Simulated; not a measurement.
# Sr2CuTeO6, r2SCAN: a self-consistent calculation at fixed positions

Program: an electronic-structure code (development build), plane waves with its own PAW datasets. The cell is a known structure type with other elements put in, at an estimated volume. It was generated, and needn't be a real material.

## Input

Lengths are in Å, energies in eV and positions fractional. Keys for the starting density, mixing and convergence are left out.

```yaml
crystal:
  lattice:
    - [0.0, 4.06189789, 4.06189789]
    - [4.06189789, 0.0, 4.06189789]
    - [4.06189789, 4.06189789, 0.0]
  atoms:
    - { symbol: Sr, position: [0.25, 0.25, 0.25] }
    - { symbol: Sr, position: [0.75, 0.75, 0.75] }
    - { symbol: Cu, position: [0.0, 0.0, 0.0] }
    - { symbol: Te, position: [0.5, 0.5, 0.5] }
    - { symbol: O, position: [0.73535, 0.26465, 0.26465] }
    - { symbol: O, position: [0.26465, 0.73535, 0.26465] }
    - { symbol: O, position: [0.26465, 0.73535, 0.73535] }
    - { symbol: O, position: [0.73535, 0.26465, 0.73535] }
    - { symbol: O, position: [0.26465, 0.26465, 0.73535] }
    - { symbol: O, position: [0.73535, 0.73535, 0.26465] }
kpoints:
  mp_grid: { grid: [4, 4, 4], shift: [0.0, 0.0, 0.0] }
magnetization:
  spin_polarized: false
scf:
  occupations: { method: fermi_dirac }
  lower_state_search: "off"
hamiltonian:
  pseudopotentials: { kind: paw }
  xc: r2scan
basis:
  ecutwfc: 500
```

## Result

- Free energy: -24151.6357 eV per cell, -2415.1636 eV per atom (its zero depends on the PAW datasets)
- Energy extrapolated to zero smearing: -24151.5741 eV per cell
- Valence electrons: 91
- k-points at the start of the run: 8
- Spin: not polarised

Electrons near each atom are the smooth valence density's integral over a sphere (radii in Å: Sr 1.40, Cu 1.40, Te 1.40, O 0.95). The spheres may overlap, only waves up to 11 Å⁻¹ are summed, and the values aren't ionic charges.

| Atom | Electrons |
|---|---|
| Sr 1 | 7.97 |
| Sr 2 | 7.97 |
| Cu 3 | 18.30 |
| Te 4 | 15.50 |
| O 5 | 5.76 |
| O 6 | 5.76 |
| O 7 | 5.76 |
| O 8 | 5.76 |
| O 9 | 5.76 |
| O 10 | 5.76 |

Long-wave Fourier components of the smooth valence density, as the integral over the cell of the density times exp(-iG·r), in electrons:

| h k l | d, Å | Re | Im |
|---|---|---|---|
| 0 0 1 | 4.690 | 1.54 | 0.00 |
| 0 1 0 | 4.690 | 1.54 | 0.00 |
| 1 0 0 | 4.690 | 1.54 | 0.00 |
| 1 1 1 | 4.690 | 1.54 | 0.00 |
| 0 1 1 | 4.062 | 25.6 | 0.00 |
| 1 0 1 | 4.062 | 25.6 | 0.00 |
| 1 1 0 | 4.062 | 25.6 | 0.00 |
| 0 1 -1 | 2.872 | 23.1 | 0.00 |
| 1 0 -1 | 2.872 | 23.1 | 0.00 |
| 1 1 2 | 2.872 | 23.1 | 0.00 |
| 1 2 1 | 2.872 | 23.1 | 0.00 |
| 1 -1 0 | 2.872 | 23.1 | 0.00 |
| 2 1 1 | 2.872 | 23.1 | 0.00 |
| 0 1 2 | 2.449 | 6.17 | 0.00 |

This state isn't known to be the ground state.
